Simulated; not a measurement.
# TeNb3, HSE06: a self-consistent calculation at fixed positions

Program: an electronic-structure code (development build), plane waves with its own PAW datasets. The cell is a known structure type with other elements put in, at an estimated volume. It was generated, and needn't be a real material.

## Input

Lengths are in Å, energies in eV and positions fractional. Keys for the starting density, mixing and convergence are left out.

```yaml
crystal:
  lattice:
    - [4.601814, 0.0, 0.0]
    - [0.0, 4.601814, 0.0]
    - [0.0, 0.0, 4.601814]
  atoms:
    - { symbol: Te, position: [0.0, 0.0, 0.0] }
    - { symbol: Nb, position: [0.0, 0.5, 0.5] }
    - { symbol: Nb, position: [0.5, 0.0, 0.5] }
    - { symbol: Nb, position: [0.5, 0.5, 0.0] }
kpoints:
  mp_grid: { grid: [2, 2, 2], shift: [0, 0, 0] }
magnetization:
  spin_polarized: false
scf:
  occupations: { method: methfessel_paxton, width: 0.2596 }
hamiltonian:
  pseudopotentials: { kind: paw }
  xc: hse06
basis:
  ecutwfc: 420
```

## Result

The hybrid ran on the mesh above. Its free energy and density were then corrected to a 4×4×4 mesh, by adding the change that a PBE run showed between the two meshes.

- Free energy: -20644.8420 eV per cell, -5161.2105 eV per atom (its zero depends on the PAW datasets)
- Valence electrons: 55
- k-points at the start of the run: 4
- Spin: not polarised

Electrons near each atom are the smooth valence density's integral over a sphere (radii in Å: Te 1.40, Nb 1.40). The spheres may overlap, only waves up to 11 Å⁻¹ are summed, and the values aren't ionic charges.

| Atom | Electrons |
|---|---|
| Te 1 | 14.01 |
| Nb 2 | 10.92 |
| Nb 3 | 10.92 |
| Nb 4 | 10.92 |

Long-wave Fourier components of the smooth valence density, as its integral over the cell times exp(-iG·r), in electrons:

| h k l | d, Å | Re | Im |
|---|---|---|---|
| 0 0 1 | 4.602 | 2.70 | 0.00 |
| 0 1 0 | 4.602 | 2.70 | 0.00 |
| 1 0 0 | 4.602 | 2.70 | 0.00 |
| 0 1 1 | 3.254 | 2.80 | 0.00 |
| 0 1 -1 | 3.254 | 2.80 | 0.00 |
| 1 0 1 | 3.254 | 2.80 | 0.00 |
| 1 0 -1 | 3.254 | 2.80 | 0.00 |
| 1 1 0 | 3.254 | 2.80 | 0.00 |
| 1 -1 0 | 3.254 | 2.80 | 0.00 |
| 1 1 1 | 2.657 | 25.4 | 0.00 |
| 1 1 -1 | 2.657 | 25.4 | 0.00 |
| 1 -1 1 | 2.657 | 25.4 | 0.00 |
| 1 -1 -1 | 2.657 | 25.4 | 0.00 |
| 0 0 2 | 2.301 | 21.1 | 0.00 |

This state isn't known to be the ground state.
